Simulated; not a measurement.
# O4Ru2, HSE06: a self-consistent calculation at fixed positions

Program: an electronic-structure code (development build), plane waves with its own PAW datasets. The cell is a known structure type with other elements put in, then strained and with its atoms displaced. It was generated, and needn't be a real material.

## Input

Lengths are in Å, energies in eV and positions fractional. Keys for the starting density, mixing and convergence are left out.

```yaml
crystal:
  lattice:
    - [4.377952, -0.008595, 0.020067]
    - [-0.008595, 4.427226, -0.049416]
    - [0.013813, -0.034015, 3.019761]
  atoms:
    - { symbol: O, position: [0.333204, 0.313479, 0.917175] }
    - { symbol: O, position: [0.19311, 0.806349, 0.499998] }
    - { symbol: O, position: [0.704662, 0.688963, 0.01916] }
    - { symbol: O, position: [0.810362, 0.189764, 0.507358] }
    - { symbol: Ru, position: [0.005965, 0.013948, 0.977944] }
    - { symbol: Ru, position: [0.527258, 0.51013, 0.527349] }
kpoints:
  mp_grid: { grid: [3, 3, 4], shift: [0, 0, 0] }
magnetization:
  spin_polarized: false
scf:
  occupations: { method: fermi_dirac }
hamiltonian:
  pseudopotentials: { kind: paw }
  xc: hse06
basis:
  ecutwfc: 420
```

## Result

The hybrid ran on the mesh above. Its free energy and density were then corrected to a 4×4×6 mesh, by adding the change that a PBE run showed between the two meshes.

- Free energy: -14023.5913 eV per cell, -2337.2652 eV per atom (its zero depends on the PAW datasets)
- Valence electrons: 56
- k-points at the start of the run: 19
- Spin: not polarised

Electrons near each atom are the smooth valence density's integral over a sphere (radii in Å: O 0.95, Ru 1.40). The spheres may overlap, only waves up to 11 Å⁻¹ are summed, and the values aren't ionic charges.

| Atom | Electrons |
|---|---|
| O 1 | 5.93 |
| O 2 | 5.83 |
| O 3 | 5.90 |
| O 4 | 5.90 |
| Ru 5 | 16.22 |
| Ru 6 | 16.74 |

Long-wave Fourier components of the smooth valence density, as the integral over the cell of the density times exp(-iG·r), in electrons:

| h k l | d, Å | Re | Im |
|---|---|---|---|
| 0 1 0 | 4.426 | -0.24 | -0.19 |
| 1 0 0 | 4.378 | -0.11 | 2.04 |
| 1 -1 0 | 3.119 | 21.7 | -1.44 |
| 1 1 0 | 3.107 | 22.0 | -2.69 |
| 0 0 1 | 3.019 | -0.56 | 4.84 |
| 0 1 -1 | 2.521 | 7.72 | 0.03 |
| 1 0 1 | 2.496 | 11.6 | -1.77 |
| 1 0 -1 | 2.475 | 8.05 | 0.22 |
| 0 1 1 | 2.469 | 12.2 | -1.47 |
| 0 2 0 | 2.213 | 3.46 | -2.09 |
| 1 -1 1 | 2.194 | 11.4 | 3.47 |
| 2 0 0 | 2.189 | 3.39 | -1.52 |
| 1 1 -1 | 2.175 | -9.66 | -0.54 |
| 1 1 1 | 2.155 | -11.9 | 2.34 |

This state isn't known to be the ground state.
